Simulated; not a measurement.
# Ca4Au4Pb2, PBE: a self-consistent calculation at fixed positions

Program: an electronic-structure code (development build), plane waves with its own PAW datasets. The cell is strained, with displaced atoms. It was generated, and needn't be a real material.

## Input

Lengths are in Å, energies in eV and positions fractional. Keys for the starting density, mixing and convergence are left out.

```yaml
crystal:
  lattice:
    - [8.565365, 0.001885, -0.024217]
    - [0.001885, 8.031146, 0.26065]
    - [-0.011525, 0.124047, 3.925962]
  atoms:
    - { symbol: Ca, position: [0.187923, 0.655203, 0.454061] }
    - { symbol: Ca, position: [0.315266, 0.173246, 0.54349] }
    - { symbol: Ca, position: [0.835319, 0.30728, 0.513486] }
    - { symbol: Ca, position: [0.647299, 0.811617, 0.50438] }
    - { symbol: Au, position: [0.637202, 0.108857, 0.882074] }
    - { symbol: Au, position: [0.883167, 0.624181, 0.056991] }
    - { symbol: Au, position: [0.37109, 0.852657, 0.04995] }
    - { symbol: Au, position: [0.153662, 0.386832, 0.981343] }
    - { symbol: Pb, position: [0.99643, 0.008401, 0.0357] }
    - { symbol: Pb, position: [0.511413, 0.486535, 0.980164] }
kpoints:
  mp_grid: { grid: [2, 3, 5], shift: [0.0, 0.5, 0.0] }
magnetization:
  spin_polarized: false
scf:
  occupations: { method: fermi_dirac }
  lower_state_search: "off"
hamiltonian:
  pseudopotentials: { kind: paw }
  xc: pbe
basis:
  ecutwfc: 420
```

## Result

- Free energy: -83683.4087 eV per cell, -8368.3409 eV per atom (its zero depends on the PAW datasets)
- Energy extrapolated to zero smearing: -83683.2923 eV per cell
- Valence electrons: 144
- k-points at the start of the run: 16
- Spin: not polarised

Electrons near each atom are the smooth valence density's integral over a sphere (radii in Å: Ca 1.40, Au 1.40, Pb 1.40). The spheres may overlap, only waves up to 11 Å⁻¹ are summed, and the values aren't ionic charges.

| Atom | Electrons |
|---|---|
| Ca 1 | 8.51 |
| Ca 2 | 8.42 |
| Ca 3 | 8.45 |
| Ca 4 | 8.43 |
| Au 5 | 17.84 |
| Au 6 | 17.78 |
| Au 7 | 17.84 |
| Au 8 | 17.85 |
| Pb 9 | 11.97 |
| Pb 10 | 11.98 |

Long-wave Fourier components of the smooth valence density, as its integral over the cell times exp(-iG·r), in electrons:

| h k l | d, Å | Re | Im |
|---|---|---|---|
| 1 0 0 | 8.565 | -1.49 | -2.56 |
| 0 1 0 | 8.019 | -2.25 | 1.53 |
| 1 1 0 | 5.856 | -13.6 | 2.75 |
| 1 -1 0 | 5.852 | -15.8 | 7.64 |
| 2 0 0 | 4.283 | -2.15 | -0.34 |
| 0 2 0 | 4.010 | 3.67 | -2.55 |
| 0 0 1 | 3.920 | 43.6 | 1.61 |
| 2 1 0 | 3.779 | -16.9 | 4.95 |
| 2 -1 0 | 3.776 | 20.3 | -5.28 |
| 1 2 0 | 3.632 | 25.0 | -4.10 |
| 1 -2 0 | 3.630 | -18.9 | 7.74 |
| 0 1 1 | 3.614 | 13.5 | 8.76 |
| 1 0 -1 | 3.572 | 8.50 | 7.18 |
| 1 0 1 | 3.557 | -3.94 | -12.6 |

This state isn't known to be the ground state.
